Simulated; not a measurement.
# Hf4Co8Sn4, PBE: a self-consistent calculation at fixed positions

Program: an electronic-structure code (development build), plane waves with its own PAW datasets. The cell is a slab in vacuum. It was generated, and needn't be a real material.

## Input

Lengths are in Å, energies in eV and positions fractional. Keys for the starting density, mixing and convergence are left out.

```yaml
crystal:
  lattice:
    - [4.292029, 0.0, 0.0]
    - [-2.271323, 3.727654, 0.0]
    - [0.0, 0.0, 22.61892]
  atoms:
    - { symbol: Hf, position: [0.929405, 0.019923, 0.022596] }
    - { symbol: Hf, position: [0.635689, 0.288662, 0.170784] }
    - { symbol: Hf, position: [0.202132, 0.59346, 0.31337] }
    - { symbol: Hf, position: [0.755547, 0.869613, 0.483296] }
    - { symbol: Co, position: [0.916869, 0.950082, 0.134284] }
    - { symbol: Co, position: [0.54499, 0.308033, 0.291851] }
    - { symbol: Co, position: [0.195489, 0.529807, 0.441766] }
    - { symbol: Co, position: [0.757581, 0.823169, 0.593909] }
    - { symbol: Co, position: [0.605479, 0.341577, 0.050761] }
    - { symbol: Co, position: [0.291051, 0.630179, 0.204078] }
    - { symbol: Co, position: [0.823169, 0.873589, 0.370365] }
    - { symbol: Co, position: [0.419368, 0.136322, 0.508776] }
    - { symbol: Sn, position: [0.185407, 0.634507, 0.093387] }
    - { symbol: Sn, position: [0.855008, 0.889609, 0.250186] }
    - { symbol: Sn, position: [0.529904, 0.282917, 0.40824] }
    - { symbol: Sn, position: [0.13952, 0.489546, 0.55186] }
kpoints:
  mp_grid: { grid: [5, 5, 1], shift: [0.0, 0.5, 0.0] }
magnetization:
  spin_polarized: false
scf:
  occupations: { method: cold, width: 0.1417 }
  lower_state_search: "off"
hamiltonian:
  pseudopotentials: { kind: paw }
  xc: pbe
basis:
  ecutwfc: 420
```

## Result

- Free energy: -127986.6831 eV per cell, -7999.1677 eV per atom (its zero depends on the PAW datasets)
- Energy extrapolated to zero smearing: -127986.6923 eV per cell
- Valence electrons: 296
- k-points at the start of the run: 13
- Spin: not polarised

Electrons near each atom are the smooth valence density's integral over a sphere (radii in Å: Hf 1.40, Co 1.39, Sn 1.40). The spheres may overlap, only waves up to 11 Å⁻¹ are summed, and the values aren't ionic charges.

| Atom | Electrons |
|---|---|
| Hf 1 | 24.11 |
| Hf 2 | 24.42 |
| Hf 3 | 24.39 |
| Hf 4 | 24.72 |
| Co 5 | 17.18 |
| Co 6 | 17.24 |
| Co 7 | 17.34 |
| Co 8 | 16.47 |
| Co 9 | 17.09 |
| Co 10 | 17.31 |
| Co 11 | 17.01 |
| Co 12 | 17.22 |
| Sn 13 | 12.80 |
| Sn 14 | 12.83 |
| Sn 15 | 12.84 |
| Sn 16 | 12.65 |

Long-wave Fourier components of the smooth valence density, as its integral over the cell times exp(-iG·r), in electrons:

| h k l | d, Å | Re | Im |
|---|---|---|---|
| 0 0 1 | 22.619 | -41.6 | -136 |
| 0 0 2 | 11.309 | 42.7 | -29.7 |
| 0 0 3 | 7.540 | -22.5 | -15.4 |
| 0 0 4 | 5.655 | 22.9 | -27.4 |
| 0 0 5 | 4.524 | -2.55 | -7.01 |
| 1 -1 0 | 3.773 | 21.7 | 18.3 |
| 0 0 6 | 3.770 | 28.6 | -2.72 |
| 0 1 0 | 3.728 | 3.54 | 11.2 |
| 1 -1 1 | 3.722 | -8.11 | -11.7 |
| 1 -1 -1 | 3.722 | -2.18 | -31.2 |
| 0 1 1 | 3.678 | 5.48 | -9.32 |
| 0 1 -1 | 3.678 | 8.92 | -43.9 |
| 1 0 0 | 3.665 | 0.84 | 29.5 |
| 1 0 1 | 3.618 | 17.2 | 14.7 |

This state isn't known to be the ground state.
